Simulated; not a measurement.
# LiBC4N4, a composed functional: a self-consistent calculation at fixed positions

Program: an electronic-structure code (development build), plane waves with its own PAW datasets. The cell matches entry 4308584 of the Crystallography Open Database, at 1.029 times its volume per atom.

## Input

Lengths are in Å, energies in eV and positions fractional. Keys for the starting density, mixing and convergence are left out.

```yaml
crystal:
  lattice:
    - [5.534644, 0.0, 0.0]
    - [0.0, 5.534644, 0.0]
    - [0.0, 0.0, 5.534644]
  atoms:
    - { symbol: Li, position: [0.5, 0.5, 0.5] }
    - { symbol: B, position: [0.0, 0.0, 0.0] }
    - { symbol: C, position: [0.83314, 0.16686, 0.16686] }
    - { symbol: C, position: [0.16686, 0.16686, 0.83314] }
    - { symbol: C, position: [0.16686, 0.83314, 0.16686] }
    - { symbol: C, position: [0.83314, 0.83314, 0.83314] }
    - { symbol: "N", position: [0.7129, 0.2871, 0.2871] }
    - { symbol: "N", position: [0.2871, 0.2871, 0.7129] }
    - { symbol: "N", position: [0.2871, 0.7129, 0.2871] }
    - { symbol: "N", position: [0.7129, 0.7129, 0.7129] }
kpoints:
  mp_grid: { grid: [3, 3, 3], shift: [0.5, 0.5, 0.5] }
magnetization:
  spin_polarized: false
scf:
  occupations: { method: fermi_dirac }
  lower_state_search: "off"
hamiltonian:
  pseudopotentials: { kind: paw }
  xc: { exchange: r2scan, correlation: pbe }
basis:
  ecutwfc: 500
```

## Result

- Free energy: -2908.2751 eV per cell, -290.8275 eV per atom (its zero depends on the PAW datasets)
- Energy extrapolated to zero smearing: -2908.2751 eV per cell
- Valence electrons: 42
- k-points at the start of the run: 4
- Spin: not polarised

Electrons near each atom are the smooth valence density's integral over a sphere (radii in Å: Li 1.40, B 1.15, C 1.06, N 1.02). The spheres may overlap, only waves up to 11 Å⁻¹ are summed, and the values aren't ionic charges.

| Atom | Electrons |
|---|---|
| Li 1 | 3.23 |
| B 2 | 3.87 |
| C 3 | 4.77 |
| C 4 | 4.77 |
| C 5 | 4.77 |
| C 6 | 4.77 |
| N 7 | 5.32 |
| N 8 | 5.32 |
| N 9 | 5.32 |
| N 10 | 5.32 |

Long-wave Fourier components of the smooth valence density, as its integral over the cell times exp(-iG·r), in electrons:

| h k l | d, Å | Re | Im |
|---|---|---|---|
| 0 0 1 | 5.535 | 2.23 | 0.00 |
| 0 1 0 | 5.535 | 2.23 | 0.00 |
| 1 0 0 | 5.535 | 2.23 | 0.00 |
| 0 1 1 | 3.914 | 7.57 | 0.00 |
| 0 1 -1 | 3.914 | 7.57 | 0.00 |
| 1 0 1 | 3.914 | 7.57 | 0.00 |
| 1 0 -1 | 3.914 | 7.57 | 0.00 |
| 1 1 0 | 3.914 | 7.57 | 0.00 |
| 1 -1 0 | 3.914 | 7.57 | 0.00 |
| 1 1 1 | 3.195 | 0.59 | -19.4 |
| 1 1 -1 | 3.195 | 0.59 | 19.4 |
| 1 -1 1 | 3.195 | 0.59 | 19.4 |
| 1 -1 -1 | 3.195 | 0.59 | -19.4 |
| 0 0 2 | 2.767 | -12.2 | 0.00 |

This state isn't known to be the ground state.
